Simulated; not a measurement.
# ScPt, r2SCAN: a self-consistent calculation at fixed positions

Program: an electronic-structure code (development build), plane waves with its own PAW datasets. The cell is a known structure type with other elements put in, then strained and with its atoms displaced. It was generated, and needn't be a real material.

## Input

Lengths are in Å, energies in eV and positions fractional. Keys for the starting density, mixing and convergence are left out.

```yaml
crystal:
  lattice:
    - [3.338353, -0.001504, 0.003505]
    - [-0.001504, 3.334211, 0.001075]
    - [0.003505, 0.001075, 3.340033]
  atoms:
    - { symbol: Sc, position: [0.510634, 0.51769, 0.517079] }
    - { symbol: Pt, position: [0.97353, 0.034684, 0.036913] }
kpoints:
  mp_grid: { grid: [5, 5, 5], shift: [0.5, 0.0, 0.5] }
magnetization:
  spin_polarized: false
scf:
  occupations: { method: fermi_dirac }
  lower_state_search: "off"
hamiltonian:
  pseudopotentials: { kind: paw }
  xc: r2scan
basis:
  ecutwfc: 500
```

## Result

- Free energy: -14679.9879 eV per cell, -7339.9940 eV per atom (its zero depends on the PAW datasets)
- Energy extrapolated to zero smearing: -14679.9695 eV per cell
- Valence electrons: 29
- k-points at the start of the run: 63
- Spin: not polarised

Electrons near each atom are the smooth valence density's integral over a sphere (radii in Å: Sc 1.40, Pt 1.40). The spheres may overlap, only waves up to 11 Å⁻¹ are summed, and the values aren't ionic charges.

| Atom | Electrons |
|---|---|
| Sc 1 | 9.52 |
| Pt 2 | 17.02 |

Long-wave Fourier components of the smooth valence density, as its integral over the cell times exp(-iG·r), in electrons:

| h k l | d, Å | Re | Im |
|---|---|---|---|
| 0 0 1 | 3.340 | 4.84 | -2.04 |
| 1 0 0 | 3.338 | 4.97 | 2.47 |
| 0 1 0 | 3.334 | 4.93 | -1.85 |
| 1 0 1 | 2.364 | 13.1 | -1.40 |
| 0 1 1 | 2.361 | 12.2 | -4.66 |
| 1 -1 0 | 2.360 | 12.6 | 3.31 |
| 0 1 -1 | 2.359 | 13.2 | 0.10 |
| 1 0 -1 | 2.359 | 12.5 | 3.39 |
| 1 1 0 | 2.358 | 13.1 | -1.30 |
| 1 -1 1 | 1.928 | 1.94 | 1.13 |
| 1 1 1 | 1.928 | 1.93 | -0.55 |
| 1 -1 -1 | 1.927 | 0.97 | 2.80 |
| 1 1 -1 | 1.925 | 1.91 | 1.32 |
| 0 0 2 | 1.670 | 6.85 | -2.61 |

This state isn't known to be the ground state.
